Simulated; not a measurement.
# SnIr, RPBE: a self-consistent calculation at fixed positions

Program: an electronic-structure code (development build), plane waves with its own PAW datasets. The system is an isolated atom, molecule or cluster in a periodic box.

## Input

Lengths are in Å, energies in eV and positions fractional. Keys for the starting density, mixing and convergence are left out.

```yaml
crystal:
  lattice:
    - [12.576414, 0.0, 0.0]
    - [0.0, 9.629507, 0.0]
    - [0.0, 0.0, 11.180729]
  atoms:
    - { symbol: Sn, position: [0.971891, 0.950299, 0.097807] }
    - { symbol: Ir, position: [0.197202, 0.971957, 0.024172] }
kpoints:
  mp_grid: { grid: [1, 1, 1], shift: [0.0, 0.0, 0.0] }
magnetization:
  spin_polarized: false
scf:
  occupations: { method: fermi_dirac }
  lower_state_search: "off"
hamiltonian:
  pseudopotentials: { kind: paw }
  xc: rpbe
basis:
  ecutwfc: 420
```

## Result

- Free energy: -17974.6921 eV per cell, -8987.3460 eV per atom (its zero depends on the PAW datasets)
- Energy extrapolated to zero smearing: -17974.5546 eV per cell
- Valence electrons: 31
- k-points at the start of the run: 1
- Spin: not polarised

Electrons near each atom are the smooth valence density's integral over a sphere (radii in Å: Sn 1.40, Ir 1.40). The spheres may overlap, only waves up to 11 Å⁻¹ are summed, and the values aren't ionic charges.

| Atom | Electrons |
|---|---|
| Sn 1 | 11.92 |
| Ir 2 | 15.40 |

Long-wave Fourier components of the smooth valence density, as its integral over the cell times exp(-iG·r), in electrons:

| h k l | d, Å | Re | Im |
|---|---|---|---|
| 1 0 0 | 12.576 | 18.5 | -13.5 |
| 0 0 1 | 11.181 | 27.0 | -10.1 |
| 0 1 0 | 9.630 | 28.2 | 6.80 |
| 1 0 1 | 8.356 | 14.3 | -21.0 |
| 1 0 -1 | 8.356 | 16.4 | -5.15 |
| 1 1 0 | 7.646 | 18.7 | -7.83 |
| 1 -1 0 | 7.646 | 14.8 | -17.2 |
| 0 1 1 | 7.296 | 27.2 | -3.32 |
| 0 1 -1 | 7.296 | 22.0 | 14.9 |
| 1 1 1 | 6.311 | 17.1 | -15.5 |
| 1 1 -1 | 6.311 | 14.7 | -1.20 |
| 1 -1 1 | 6.311 | 8.83 | -23.1 |
| 1 -1 -1 | 6.311 | 15.2 | -8.79 |
| 2 0 0 | 6.288 | -0.69 | -5.44 |

This state isn't known to be the ground state.
